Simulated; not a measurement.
# Ba2Ti2O6, r2SCAN: a self-consistent calculation at fixed positions

Program: an electronic-structure code (development build), plane waves with its own PAW datasets. The cell matches entry 9014627 of the Crystallography Open Database, at 0.987 times its volume per atom.

## Input

Lengths are in Å, energies in eV and positions fractional. Keys for the starting density, mixing and convergence are left out.

```yaml
crystal:
  lattice:
    - [-7.92570705, 0.0, 0.0]
    - [0.0, -2.82285866, 2.83251541]
    - [0.0, 2.82285866, 2.83251541]
  atoms:
    - { symbol: Ba, position: [0.0, 0.0, 0.0] }
    - { symbol: Ba, position: [0.5, 0.0, 0.0] }
    - { symbol: Ti, position: [0.25, 0.5143, 0.5143] }
    - { symbol: Ti, position: [0.75, 0.5143, 0.5143] }
    - { symbol: O, position: [0.0, 0.489, 0.489] }
    - { symbol: O, position: [0.5, 0.489, 0.489] }
    - { symbol: O, position: [0.25, 0.99223, 0.50443] }
    - { symbol: O, position: [0.75, 0.99223, 0.50443] }
    - { symbol: O, position: [0.25, 0.50443, 0.99223] }
    - { symbol: O, position: [0.75, 0.50443, 0.99223] }
kpoints:
  mp_grid: { grid: [3, 5, 5], shift: [0.0, 0.0, 0.0] }
magnetization:
  spin_polarized: true
scf:
  occupations: { method: tetrahedron }
hamiltonian:
  pseudopotentials: { kind: paw }
  xc: r2scan
basis:
  ecutwfc: 500
```

## Result

- Free energy: -20367.5904 eV per cell, -2036.7590 eV per atom (its zero depends on the PAW datasets)
- Valence electrons: 80
- k-points at the start of the run: 18
- Spin: collinear, with every site's spin moment under 0.01 μB

Electrons near each atom are the smooth valence density's integral over a sphere (radii in Å: Ba 1.40, Ti 1.40, O 0.95). The spheres may overlap, only waves up to 11 Å⁻¹ are summed, and the values aren't ionic charges.

| Atom | Electrons |
|---|---|
| Ba 1 | 7.45 |
| Ba 2 | 7.45 |
| Ti 3 | 11.77 |
| Ti 4 | 11.77 |
| O 5 | 5.75 |
| O 6 | 5.75 |
| O 7 | 5.75 |
| O 8 | 5.75 |
| O 9 | 5.75 |
| O 10 | 5.75 |

Long-wave Fourier components of the smooth valence density, as its integral over the cell times exp(-iG·r), in electrons:

| h k l | d, Å | Re | Im |
|---|---|---|---|
| 0 0 1 | 3.999 | -17.0 | 1.65 |
| 0 1 0 | 3.999 | -17.0 | 1.65 |
| 2 0 0 | 3.963 | -17.0 | 0.00 |
| 0 1 1 | 2.833 | 10.7 | -1.67 |
| 0 1 -1 | 2.823 | 11.0 | 0.00 |
| 2 0 1 | 2.815 | 10.8 | -2.52 |
| 2 0 -1 | 2.815 | 10.8 | 2.52 |
| 2 1 0 | 2.815 | 10.8 | -2.52 |
| 2 -1 0 | 2.815 | 10.8 | 2.52 |
| 2 1 1 | 2.304 | 14.3 | 3.38 |
| 2 -1 -1 | 2.304 | 14.3 | -3.38 |
| 2 1 -1 | 2.299 | 14.1 | 0.00 |
| 2 -1 1 | 2.299 | 14.1 | 0.00 |
| 0 0 2 | 2.000 | 29.4 | -0.56 |

This state isn't known to be the ground state.
